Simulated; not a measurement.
# Pr2Ti2S2O5, a composed functional: a self-consistent calculation at fixed positions

Program: an electronic-structure code (development build), plane waves with its own PAW datasets. The cell matches entry 7110442 of the Crystallography Open Database, at 1.010 times its volume per atom.

## Input

Lengths are in Å, energies in eV and positions fractional. Keys for the starting density, mixing and convergence are left out.

```yaml
crystal:
  lattice:
    - [0.0, 3.883615, 0.0]
    - [3.883615, 0.0, 0.0]
    - [1.941807, 1.941807, -11.555535]
  atoms:
    - { symbol: Pr, position: [0.33434, 0.33434, 0.33132] }
    - { symbol: Pr, position: [0.66566, 0.66566, 0.66868] }
    - { symbol: Ti, position: [0.07796, 0.07796, 0.84408] }
    - { symbol: Ti, position: [0.92204, 0.92204, 0.15592] }
    - { symbol: S, position: [0.20301, 0.20301, 0.59398] }
    - { symbol: S, position: [0.79699, 0.79699, 0.40602] }
    - { symbol: O, position: [0.5967, 0.0967, 0.8066] }
    - { symbol: O, position: [0.0967, 0.5967, 0.8066] }
    - { symbol: O, position: [0.4033, 0.9033, 0.1934] }
    - { symbol: O, position: [0.9033, 0.4033, 0.1934] }
    - { symbol: O, position: [0.0, 0.0, 0.0] }
kpoints:
  mp_grid: { grid: [5, 5, 2], shift: [0.0, 0.0, 0.5] }
magnetization:
  spin_polarized: false
scf:
  occupations: { method: fermi_dirac, width: 0.0145 }
  lower_state_search: "off"
hamiltonian:
  pseudopotentials: { kind: paw }
  xc: { exchange: { pbe: 0.55, rpbe: 0.45 }, correlation: lyp }
basis:
  ecutwfc: 420
```

## Result

- Free energy: -23543.0198 eV per cell, -2140.2745 eV per atom (its zero depends on the PAW datasets)
- Energy extrapolated to zero smearing: -23542.9982 eV per cell
- Valence electrons: 92
- k-points at the start of the run: 15
- Spin: not polarised

Electrons near each atom are the smooth valence density's integral over a sphere (radii in Å: Pr 1.40, Ti 1.40, S 1.32, O 0.95). The spheres may overlap, only waves up to 11 Å⁻¹ are summed, and the values aren't ionic charges.

| Atom | Electrons |
|---|---|
| Pr 1 | 10.41 |
| Pr 2 | 10.41 |
| Ti 3 | 11.79 |
| Ti 4 | 11.79 |
| S 5 | 5.47 |
| S 6 | 5.47 |
| O 7 | 5.73 |
| O 8 | 5.73 |
| O 9 | 5.73 |
| O 10 | 5.73 |
| O 11 | 5.75 |

Long-wave Fourier components of the smooth valence density, as its integral over the cell times exp(-iG·r), in electrons:

| h k l | d, Å | Re | Im |
|---|---|---|---|
| 0 0 1 | 11.556 | 5.58 | 0.00 |
| 0 0 2 | 5.778 | -25.6 | 0.00 |
| 0 0 3 | 3.852 | -12.7 | 0.00 |
| 0 1 0 | 3.830 | 14.5 | 0.00 |
| 0 1 1 | 3.830 | 14.5 | 0.00 |
| 1 0 0 | 3.830 | 14.5 | 0.00 |
| 1 0 1 | 3.830 | 14.5 | 0.00 |
| 0 1 -1 | 3.468 | 14.7 | 0.00 |
| 1 0 -1 | 3.468 | 14.7 | 0.00 |
| 0 1 2 | 3.468 | 14.7 | 0.00 |
| 1 0 2 | 3.468 | 14.7 | 0.00 |
| 0 1 3 | 2.973 | -6.38 | 0.00 |
| 0 1 -2 | 2.973 | -6.38 | 0.00 |
| 1 0 3 | 2.973 | -6.38 | 0.00 |

This state isn't known to be the ground state.
